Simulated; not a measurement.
# Ga3Sc, a composed functional: a self-consistent calculation at fixed positions

Program: an electronic-structure code (development build), plane waves with its own PAW datasets. The cell is a known structure type with other elements put in, at an estimated volume. It was generated, and needn't be a real material.

## Input

Lengths are in Å, energies in eV and positions fractional. Keys for the starting density, mixing and convergence are left out.

```yaml
crystal:
  lattice:
    - [0.0, 3.833269, 0.0]
    - [3.833269, 0.0, 0.0]
    - [1.916635, 1.916635, -4.398659]
  atoms:
    - { symbol: Ga, position: [0.5, 0.5, 0.0] }
    - { symbol: Ga, position: [0.75, 0.25, 0.5] }
    - { symbol: Ga, position: [0.25, 0.75, 0.5] }
    - { symbol: Sc, position: [0.0, 0.0, 0.0] }
kpoints:
  mp_grid: { grid: [5, 5, 4], shift: [0.0, 0.0, 0.0] }
magnetization:
  spin_polarized: false
scf:
  occupations: { method: tetrahedron }
  lower_state_search: "off"
hamiltonian:
  pseudopotentials: { kind: paw }
  xc: { exchange: pbe, correlation: none }
basis:
  ecutwfc: 420
```

## Result

- Free energy: -13337.9407 eV per cell, -3334.4852 eV per atom (its zero depends on the PAW datasets)
- Valence electrons: 50
- k-points at the start of the run: 33
- Spin: not polarised

Electrons near each atom are the smooth valence density's integral over a sphere (radii in Å: Ga 1.40, Sc 1.40). The spheres may overlap, only waves up to 11 Å⁻¹ are summed, and the values aren't ionic charges.

| Atom | Electrons |
|---|---|
| Ga 1 | 12.22 |
| Ga 2 | 12.21 |
| Ga 3 | 12.21 |
| Sc 4 | 9.85 |

Long-wave Fourier components of the smooth valence density, as the integral over the cell of the density times exp(-iG·r), in electrons:

| h k l | d, Å | Re | Im |
|---|---|---|---|
| 0 0 1 | 4.399 | -2.48 | 0.00 |
| 0 1 0 | 3.514 | -2.66 | 0.00 |
| 0 1 1 | 3.514 | -2.66 | 0.00 |
| 1 0 0 | 3.514 | -2.66 | 0.00 |
| 1 0 1 | 3.514 | -2.66 | 0.00 |
| 1 1 1 | 2.711 | -2.85 | 0.00 |
| 1 -1 0 | 2.711 | -2.86 | 0.00 |
| 0 1 2 | 2.329 | -2.83 | 0.00 |
| 0 1 -1 | 2.329 | -2.83 | 0.00 |
| 1 0 2 | 2.329 | -2.83 | 0.00 |
| 1 0 -1 | 2.329 | -2.83 | 0.00 |
| 1 1 0 | 2.308 | 28.0 | 0.00 |
| 1 1 2 | 2.308 | 28.0 | 0.00 |
| 1 -1 1 | 2.308 | 28.0 | 0.00 |

This state isn't known to be the ground state.
